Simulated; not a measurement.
# Cs2Ni2V2Te6Pd, a composed functional: a self-consistent calculation at fixed positions

Program: an electronic-structure code (development build), plane waves with its own PAW datasets. The cell is a crystal's, with a point defect. It was generated, and needn't be a real material.

## Input

Lengths are in Å, energies in eV and positions fractional. Keys for the starting density, mixing and convergence are left out.

```yaml
crystal:
  lattice:
    - [4.431753, -6.5e-05, 0.001309]
    - [2.215995, -8.125935, -0.001234]
    - [-0.003425, -0.002698, -11.591008]
  atoms:
    - { symbol: Cs, position: [0.800835, 0.502996, 0.250756] }
    - { symbol: Cs, position: [0.231211, 0.493174, 0.738306] }
    - { symbol: Ni, position: [0.966102, 0.992759, 0.493728] }
    - { symbol: Ni, position: [0.992081, 0.020897, 0.994048] }
    - { symbol: V, position: [0.451429, 0.076908, 0.260609] }
    - { symbol: V, position: [0.490172, 0.948717, 0.768545] }
    - { symbol: Te, position: [0.362063, 0.256539, 0.460936] }
    - { symbol: Te, position: [0.594635, 0.744218, 0.960054] }
    - { symbol: Te, position: [0.636265, 0.740244, 0.557514] }
    - { symbol: Te, position: [0.376639, 0.245966, 0.058659] }
    - { symbol: Te, position: [0.056132, 0.866509, 0.243848] }
    - { symbol: Te, position: [0.902446, 0.122343, 0.763705] }
    - { symbol: Pd, position: [0.181951, 0.660818, 0.472855] }
kpoints:
  mp_grid: { grid: [4, 3, 2], shift: [0.5, 0.0, 0.0] }
magnetization:
  spin_polarized: false
scf:
  occupations: { method: fermi_dirac }
  lower_state_search: "off"
hamiltonian:
  pseudopotentials: { kind: paw }
  xc: { exchange: r2scan, correlation: pbe }
basis:
  ecutwfc: 500
```

## Result

- Free energy: -77845.9939 eV per cell, -5988.1534 eV per atom (its zero depends on the PAW datasets)
- Energy extrapolated to zero smearing: -77845.7131 eV per cell
- Valence electrons: 194
- k-points at the start of the run: 12
- Spin: not polarised

Electrons near each atom are the smooth valence density's integral over a sphere (radii in Å: Cs 1.40, Ni 1.38, V 1.40, Te 1.40, Pd 1.40). The spheres may overlap, only waves up to 11 Å⁻¹ are summed, and the values aren't ionic charges.

| Atom | Electrons |
|---|---|
| Cs 1 | 6.72 |
| Cs 2 | 6.72 |
| Ni 3 | 16.98 |
| Ni 4 | 16.99 |
| V 5 | 11.72 |
| V 6 | 11.77 |
| Te 7 | 14.06 |
| Te 8 | 14.04 |
| Te 9 | 14.22 |
| Te 10 | 14.06 |
| Te 11 | 14.09 |
| Te 12 | 14.19 |
| Pd 13 | 17.38 |

Long-wave Fourier components of the smooth valence density, as its integral over the cell times exp(-iG·r), in electrons:

| h k l | d, Å | Re | Im |
|---|---|---|---|
| 0 0 1 | 11.591 | -15.3 | -3.14 |
| 0 1 0 | 8.126 | 51.0 | 11.6 |
| 0 1 1 | 6.655 | 9.08 | -12.8 |
| 0 1 -1 | 6.652 | 15.0 | -17.6 |
| 0 0 2 | 5.795 | 30.6 | 7.18 |
| 0 1 2 | 4.719 | -4.85 | 16.4 |
| 0 1 -2 | 4.717 | -0.08 | 6.82 |
| 1 1 0 | 4.276 | 6.63 | 14.6 |
| 1 0 0 | 4.276 | 5.90 | -11.9 |
| 0 2 0 | 4.063 | -0.88 | -19.2 |
| 1 0 -1 | 4.012 | 8.41 | 14.0 |
| 1 1 -1 | 4.012 | -19.8 | -21.4 |
| 1 1 1 | 4.011 | 12.1 | -17.6 |
| 1 0 1 | 4.011 | -23.2 | 6.12 |

This state isn't known to be the ground state.
